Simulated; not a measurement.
# Cu2O4Ag2, PBE: a self-consistent calculation at fixed positions

Program: an electronic-structure code (development build), plane waves with its own PAW datasets. The cell is strained, with displaced atoms. It was generated, and needn't be a real material.

## Input

Lengths are in Å, energies in eV and positions fractional. Keys for the starting density, mixing and convergence are left out.

```yaml
crystal:
  lattice:
    - [1.542603, 2.677934, -0.028949]
    - [-1.55305, 2.683965, -0.029386]
    - [0.001782, -0.137367, 12.538143]
  atoms:
    - { symbol: Cu, position: [0.064063, 0.902322, 0.995715] }
    - { symbol: Cu, position: [0.027669, 0.005207, 0.482685] }
    - { symbol: O, position: [0.329956, 0.28389, 0.085801] }
    - { symbol: O, position: [0.645896, 0.714604, 0.585439] }
    - { symbol: O, position: [0.366656, 0.309427, 0.417282] }
    - { symbol: O, position: [0.571753, 0.684589, 0.91104] }
    - { symbol: Ag, position: [0.333873, 0.348473, 0.242991] }
    - { symbol: Ag, position: [0.628258, 0.680944, 0.741532] }
kpoints:
  mp_grid: { grid: [7, 7, 2], shift: [0.0, 0.5, 0.5] }
magnetization:
  spin_polarized: false
scf:
  occupations: { method: cold, width: 0.0187 }
  lower_state_search: "off"
hamiltonian:
  pseudopotentials: { kind: paw }
  xc: pbe
basis:
  ecutwfc: 420
```

## Result

- Free energy: -30692.5497 eV per cell, -3836.5687 eV per atom (its zero depends on the PAW datasets)
- Energy extrapolated to zero smearing: -30692.5495 eV per cell
- Valence electrons: 100
- k-points at the start of the run: 49
- Spin: not polarised

Electrons near each atom are the smooth valence density's integral over a sphere (radii in Å: Cu 1.40, O 0.95, Ag 1.40). The spheres may overlap, only waves up to 11 Å⁻¹ are summed, and the values aren't ionic charges.

| Atom | Electrons |
|---|---|
| Cu 1 | 19.09 |
| Cu 2 | 18.90 |
| O 3 | 5.57 |
| O 4 | 5.53 |
| O 5 | 5.61 |
| O 6 | 5.59 |
| Ag 7 | 18.11 |
| Ag 8 | 18.12 |

Long-wave Fourier components of the smooth valence density, as the integral over the cell of the density times exp(-iG·r), in electrons:

| h k l | d, Å | Re | Im |
|---|---|---|---|
| 0 0 1 | 12.536 | -0.19 | -1.34 |
| 0 0 2 | 6.268 | 11.5 | 1.42 |
| 0 0 3 | 4.179 | 0.56 | -3.79 |
| 0 0 4 | 3.134 | 43.4 | 12.7 |
| 0 1 0 | 2.685 | 8.44 | 8.36 |
| 1 1 0 | 2.680 | 10.2 | -1.04 |
| 1 0 0 | 2.676 | 1.47 | -10.9 |
| 1 1 -1 | 2.633 | -26.2 | 4.43 |
| 0 1 -1 | 2.632 | 25.0 | 6.42 |
| 1 0 -1 | 2.623 | 22.8 | -1.38 |
| 0 1 1 | 2.620 | -29.9 | 7.41 |
| 1 0 1 | 2.612 | -24.6 | -9.53 |
| 1 1 1 | 2.610 | 28.1 | 5.47 |
| 0 0 5 | 2.507 | 0.94 | -5.82 |

This state isn't known to be the ground state.
